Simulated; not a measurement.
# Pb8Pt2, r2SCAN: a self-consistent calculation at fixed positions

Program: an electronic-structure code (development build), plane waves with its own PAW datasets. The cell is a slab in vacuum. It was generated, and needn't be a real material.

## Input

Lengths are in Å, energies in eV and positions fractional. Keys for the starting density, mixing and convergence are left out.

```yaml
crystal:
  lattice:
    - [6.144742, 0.0, 0.0]
    - [0.109954, -6.471207, 0.0]
    - [0.0, 0.0, 22.61455596]
  atoms:
    - { symbol: Pb, position: [0.217543, 0.655193, 0.52646447] }
    - { symbol: Pb, position: [0.212566, 0.134829, 0.57175915] }
    - { symbol: Pb, position: [0.241053, 0.306586, 0.42318518] }
    - { symbol: Pb, position: [0.258156, 0.810543, 0.37586411] }
    - { symbol: Pb, position: [0.717161, 0.311744, 0.52894897] }
    - { symbol: Pb, position: [0.710927, 0.795333, 0.57149914] }
    - { symbol: Pb, position: [0.730478, 0.65432, 0.41821618] }
    - { symbol: Pb, position: [0.736679, 0.153256, 0.37825287] }
    - { symbol: Pt, position: [0.987881, 0.972717, 0.47402913] }
    - { symbol: Pt, position: [0.959856, 0.461171, 0.62413589] }
kpoints:
  mp_grid: { grid: [3, 3, 1], shift: [0.0, 0.0, 0.0] }
magnetization:
  spin_polarized: false
scf:
  occupations: { method: fermi_dirac }
  lower_state_search: "off"
hamiltonian:
  pseudopotentials: { kind: paw }
  xc: r2scan
efield:
  axis: 3
  dipole_correction: true
  amplitude: 0.263
basis:
  ecutwfc: 500
```

## Result

- Free energy: -120438.9011 eV per cell, -12043.8901 eV per atom (its zero depends on the PAW datasets)
- Energy extrapolated to zero smearing: -120438.8249 eV per cell
- Valence electrons: 148
- k-points at the start of the run: 5
- Spin: not polarised

Electrons near each atom are the smooth valence density's integral over a sphere (radii in Å: Pb 1.40, Pt 1.40). The spheres may overlap, only waves up to 11 Å⁻¹ are summed, and the values aren't ionic charges.

| Atom | Electrons |
|---|---|
| Pb 1 | 12.02 |
| Pb 2 | 11.98 |
| Pb 3 | 11.99 |
| Pb 4 | 11.94 |
| Pb 5 | 12.00 |
| Pb 6 | 11.95 |
| Pb 7 | 11.99 |
| Pb 8 | 11.95 |
| Pt 9 | 17.03 |
| Pt 10 | 16.85 |

Long-wave Fourier components of the smooth valence density, as the integral over the cell of the density times exp(-iG·r), in electrons:

| h k l | d, Å | Re | Im |
|---|---|---|---|
| 0 0 1 | 22.615 | -126 | -6.12 |
| 0 0 2 | 11.307 | 73.1 | 7.27 |
| 0 0 3 | 7.538 | -15.1 | -2.29 |
| 0 1 0 | 6.471 | 0.56 | 0.10 |
| 0 1 1 | 6.221 | 1.03 | -13.6 |
| 0 1 -1 | 6.221 | -5.16 | 12.5 |
| 1 0 0 | 6.144 | 28.7 | 5.04 |
| 1 0 1 | 5.929 | -26.9 | 5.74 |
| 1 0 -1 | 5.929 | -21.8 | -13.3 |
| 0 0 4 | 5.654 | -22.9 | -5.81 |
| 0 1 2 | 5.617 | 1.68 | 18.7 |
| 0 1 -2 | 5.617 | 9.54 | -15.6 |
| 1 0 2 | 5.398 | 17.6 | -11.2 |
| 1 0 -2 | 5.398 | 10.7 | 12.7 |

This state isn't known to be the ground state.
